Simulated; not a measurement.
# Cu8Tm, a composed functional: a self-consistent calculation at fixed positions

Program: an electronic-structure code (development build), plane waves with its own PAW datasets. The system is an isolated atom, molecule or cluster in a periodic box.

## Input

Lengths are in Å, energies in eV and positions fractional. Keys for the starting density, mixing and convergence are left out.

```yaml
crystal:
  lattice:
    - [15.747221, 0.0, 0.0]
    - [0.0, 15.377023, 0.0]
    - [0.0, 0.0, 14.571354]
  atoms:
    - { symbol: Cu, position: [0.417972385, 0.605442458, 0.34980941] }
    - { symbol: Cu, position: [0.318706366, 0.562341775, 0.466568205] }
    - { symbol: Cu, position: [0.582641979, 0.673620871, 0.537916744] }
    - { symbol: Cu, position: [0.484991597, 0.629897077, 0.655574936] }
    - { symbol: Cu, position: [0.515763776, 0.366866388, 0.344425064] }
    - { symbol: Cu, position: [0.417082018, 0.326379129, 0.461491204] }
    - { symbol: Cu, position: [0.681293634, 0.433797227, 0.534906427] }
    - { symbol: Cu, position: [0.581122306, 0.391037224, 0.650433689] }
    - { symbol: Tm, position: [0.498295755, 0.499082218, 0.501159294] }
kpoints:
  mp_grid: { grid: [1, 1, 1], shift: [0.0, 0.0, 0.0] }
magnetization:
  spin_polarized: false
scf:
  occupations: { method: fermi_dirac }
  lower_state_search: "off"
hamiltonian:
  pseudopotentials: { kind: paw }
  xc: { exchange: { slater: 0.74, pbe: 0.26 }, correlation: pbe }
total_charge: -1
basis:
  ecutwfc: 420
```

## Result

- Free energy: -65060.7831 eV per cell, -7228.9759 eV per atom (its zero depends on the PAW datasets)
- Energy extrapolated to zero smearing: -65060.4410 eV per cell
- Valence electrons: 176
- k-points at the start of the run: 1
- Spin: not polarised

Electrons near each atom are the smooth valence density's integral over a sphere (radii in Å: Cu 1.40, Tm 1.40). The spheres may overlap, only waves up to 11 Å⁻¹ are summed, and the values aren't ionic charges.

| Atom | Electrons |
|---|---|
| Cu 1 | 18.10 |
| Cu 2 | 18.10 |
| Cu 3 | 18.10 |
| Cu 4 | 18.11 |
| Cu 5 | 18.11 |
| Cu 6 | 18.11 |
| Cu 7 | 18.10 |
| Cu 8 | 18.11 |
| Tm 9 | 20.75 |

Long-wave Fourier components of the smooth valence density, as its integral over the cell times exp(-iG·r), in electrons:

| h k l | d, Å | Re | Im |
|---|---|---|---|
| 1 0 0 | 15.747 | -142 | -0.28 |
| 0 1 0 | 15.377 | -130 | -1.14 |
| 0 0 1 | 14.571 | -139 | 0.28 |
| 1 1 0 | 11.002 | 113 | 1.43 |
| 1 -1 0 | 11.002 | 91.0 | -0.27 |
| 1 0 1 | 10.695 | 85.0 | 0.07 |
| 1 0 -1 | 10.695 | 132 | 0.54 |
| 0 1 1 | 10.577 | 94.7 | 0.54 |
| 0 1 -1 | 10.577 | 112 | 1.10 |
| 1 1 1 | 8.780 | -54.0 | -0.64 |
| 1 1 -1 | 8.780 | -113 | -1.56 |
| 1 -1 1 | 8.780 | -66.8 | 0.12 |
| 1 -1 -1 | 8.780 | -79.6 | -0.06 |
| 2 0 0 | 7.874 | 70.8 | 0.43 |

This state isn't known to be the ground state.
